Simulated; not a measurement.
# Os4Pu2, r2SCAN: a self-consistent calculation at fixed positions

Program: an electronic-structure code (development build), plane waves with its own PAW datasets. The cell matches entry 2300520 of the Crystallography Open Database, at 1.039 times its volume per atom.

## Input

Lengths are in Å, energies in eV and positions fractional. Keys for the starting density, mixing and convergence are left out.

```yaml
crystal:
  lattice:
    - [0.0, 3.813373, 3.813373]
    - [3.813373, 0.0, 3.813373]
    - [3.813373, 3.813373, 0.0]
  atoms:
    - { symbol: Os, position: [0.625, 0.625, 0.625] }
    - { symbol: Os, position: [0.125, 0.625, 0.625] }
    - { symbol: Os, position: [0.625, 0.625, 0.125] }
    - { symbol: Os, position: [0.625, 0.125, 0.625] }
    - { symbol: Pu, position: [0.0, 0.0, 0.0] }
    - { symbol: Pu, position: [0.25, 0.25, 0.25] }
kpoints:
  mp_grid: { grid: [4, 4, 4], shift: [0.0, 0.0, 0.0] }
magnetization:
  spin_polarized: false
scf:
  occupations: { method: cold, width: 0.1341 }
  lower_state_search: standard
hamiltonian:
  pseudopotentials: { kind: paw }
  xc: r2scan
basis:
  ecutwfc: 500
```

## Result

- Free energy: -75743.3050 eV per cell, -12623.8842 eV per atom (its zero depends on the PAW datasets)
- Energy extrapolated to zero smearing: -75743.3197 eV per cell
- Valence electrons: 96
- k-points at the start of the run: 8
- Spin: not polarised

Electrons near each atom are the smooth valence density's integral over a sphere (radii in Å: Os 1.40, Pu 1.40). The spheres may overlap, only waves up to 11 Å⁻¹ are summed, and the values aren't ionic charges.

| Atom | Electrons |
|---|---|
| Os 1 | 14.96 |
| Os 2 | 14.96 |
| Os 3 | 14.96 |
| Os 4 | 14.96 |
| Pu 5 | 13.27 |
| Pu 6 | 13.27 |

Long-wave Fourier components of the smooth valence density, as the integral over the cell of the density times exp(-iG·r), in electrons:

| h k l | d, Å | Re | Im |
|---|---|---|---|
| 1 1 1 | 4.403 | -6.32 | -6.32 |
| 0 1 0 | 4.403 | -6.32 | 6.32 |
| 1 0 0 | 4.403 | -6.32 | 6.32 |
| 0 0 1 | 4.403 | -6.32 | 6.32 |
| 0 1 -1 | 2.696 | 12.4 | 0.00 |
| 1 0 -1 | 2.696 | 12.4 | 0.00 |
| 1 1 2 | 2.696 | 12.4 | 0.00 |
| 1 2 1 | 2.696 | 12.4 | 0.00 |
| 1 -1 0 | 2.696 | 12.4 | 0.00 |
| 2 1 1 | 2.696 | 12.4 | 0.00 |
| 0 1 2 | 2.300 | 13.8 | 13.8 |
| 0 2 1 | 2.300 | 13.8 | 13.8 |
| 1 0 2 | 2.300 | 13.8 | 13.8 |
| 1 2 0 | 2.300 | 13.8 | 13.8 |

This state isn't known to be the ground state.
